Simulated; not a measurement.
# Ge4Gd2, PBE: a self-consistent calculation at fixed positions

Program: an electronic-structure code (development build), plane waves with its own PAW datasets. The cell is disordered. It was generated, and needn't be a real material.

## Input

Lengths are in Å, energies in eV and positions fractional. Keys for the starting density, mixing and convergence are left out.

```yaml
crystal:
  lattice:
    - [5.30949, -1.298341, -0.15559]
    - [-0.673273, 5.055936, 0.138298]
    - [-0.016419, -0.14945, 4.735125]
  atoms:
    - { symbol: Ge, position: [0.179159, 0.826182, 0.16009] }
    - { symbol: Ge, position: [0.489588, 0.904951, 0.787872] }
    - { symbol: Ge, position: [0.200155, 0.404871, 0.942428] }
    - { symbol: Ge, position: [0.151688, 0.024842, 0.622638] }
    - { symbol: Gd, position: [0.743693, 0.524358, 0.791661] }
    - { symbol: Gd, position: [0.766397, 0.096042, 0.288394] }
kpoints:
  mp_grid: { grid: [4, 4, 4], shift: [0.0, 0.5, 0.0] }
magnetization:
  spin_polarized: false
scf:
  occupations: { method: fermi_dirac }
  lower_state_search: "off"
hamiltonian:
  pseudopotentials: { kind: paw }
  xc: pbe
basis:
  ecutwfc: 420
```

## Result

- Free energy: -35829.9888 eV per cell, -5971.6648 eV per atom (its zero depends on the PAW datasets)
- Energy extrapolated to zero smearing: -35829.2260 eV per cell
- Valence electrons: 92
- k-points at the start of the run: 32
- Spin: not polarised

Electrons near each atom are the smooth valence density's integral over a sphere (radii in Å: Ge 1.40, Gd 1.40). The spheres may overlap, only waves up to 11 Å⁻¹ are summed, and the values aren't ionic charges.

| Atom | Electrons |
|---|---|
| Ge 1 | 13.22 |
| Ge 2 | 13.45 |
| Ge 3 | 13.22 |
| Ge 4 | 13.36 |
| Gd 5 | 16.05 |
| Gd 6 | 16.07 |

Long-wave Fourier components of the smooth valence density, as its integral over the cell times exp(-iG·r), in electrons:

| h k l | d, Å | Re | Im |
|---|---|---|---|
| 1 0 0 | 5.091 | 4.78 | -4.06 |
| 0 1 0 | 4.752 | 14.9 | 2.84 |
| 0 0 1 | 4.736 | 12.0 | 13.9 |
| 1 -1 0 | 4.354 | -9.40 | -1.84 |
| 1 0 -1 | 3.516 | -3.86 | 2.19 |
| 1 0 1 | 3.421 | 0.29 | -18.2 |
| 0 1 -1 | 3.377 | -13.2 | 15.9 |
| 0 1 1 | 3.332 | -18.7 | -7.88 |
| 1 -1 -1 | 3.223 | -15.9 | -3.96 |
| 1 -1 1 | 3.187 | 3.93 | 15.6 |
| 1 1 0 | 2.975 | 4.24 | -11.2 |
| 2 -1 0 | 2.688 | 7.14 | -12.5 |
| 1 1 -1 | 2.547 | -31.7 | 25.6 |
| 2 0 0 | 2.545 | -24.3 | -17.7 |

This state isn't known to be the ground state.
